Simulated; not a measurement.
# In2Na2, PBE: a self-consistent calculation at fixed positions

Program: an electronic-structure code (development build), plane waves with its own PAW datasets. The cell is strained, with displaced atoms. It was generated, and needn't be a real material.

## Input

Lengths are in Å, energies in eV and positions fractional. Keys for the starting density, mixing and convergence are left out.

```yaml
crystal:
  lattice:
    - [-0.014898, 3.745557, 3.691232]
    - [3.773664, -0.071371, 3.747705]
    - [3.698435, 3.726801, 0.003858]
  atoms:
    - { symbol: In, position: [0.519906, 0.502183, 0.490762] }
    - { symbol: In, position: [0.760066, 0.744484, 0.747299] }
    - { symbol: Na, position: [0.996667, 0.999766, 0.999789] }
    - { symbol: Na, position: [0.249301, 0.242611, 0.247369] }
kpoints:
  mp_grid: { grid: [4, 4, 4], shift: [0.0, 0.0, 0.5] }
magnetization:
  spin_polarized: false
scf:
  occupations: { method: fermi_dirac }
  lower_state_search: "off"
hamiltonian:
  pseudopotentials: { kind: paw }
  xc: pbe
basis:
  ecutwfc: 420
```

## Result

- Free energy: -14169.1557 eV per cell, -3542.2889 eV per atom (its zero depends on the PAW datasets)
- Energy extrapolated to zero smearing: -14169.1369 eV per cell
- Valence electrons: 44
- k-points at the start of the run: 32
- Spin: not polarised

Electrons near each atom are the smooth valence density's integral over a sphere (radii in Å: In 1.40, Na 1.40). The spheres may overlap, only waves up to 11 Å⁻¹ are summed, and the values aren't ionic charges.

| Atom | Electrons |
|---|---|
| In 1 | 11.40 |
| In 2 | 11.40 |
| Na 3 | 8.28 |
| Na 4 | 8.28 |

Long-wave Fourier components of the smooth valence density, as its integral over the cell times exp(-iG·r), in electrons:

| h k l | d, Å | Re | Im |
|---|---|---|---|
| 0 1 0 | 4.401 | -2.31 | 2.47 |
| 1 0 0 | 4.313 | -1.53 | 3.61 |
| 1 1 1 | 4.292 | -2.84 | -1.30 |
| 0 0 1 | 4.285 | -2.26 | 1.68 |
| 1 0 1 | 3.771 | -0.01 | -0.19 |
| 0 1 1 | 3.742 | 0.02 | -0.50 |
| 1 1 0 | 3.717 | -0.07 | -1.17 |
| 1 -1 0 | 2.688 | 26.1 | -1.55 |
| 0 1 -1 | 2.666 | 26.0 | -0.17 |
| 1 2 1 | 2.658 | 25.8 | 0.40 |
| 2 1 1 | 2.629 | 25.5 | -1.11 |
| 1 1 2 | 2.625 | 25.7 | 0.57 |
| 1 0 -1 | 2.616 | 25.5 | -1.68 |
| 1 -1 1 | 2.296 | 0.50 | 0.22 |

This state isn't known to be the ground state.
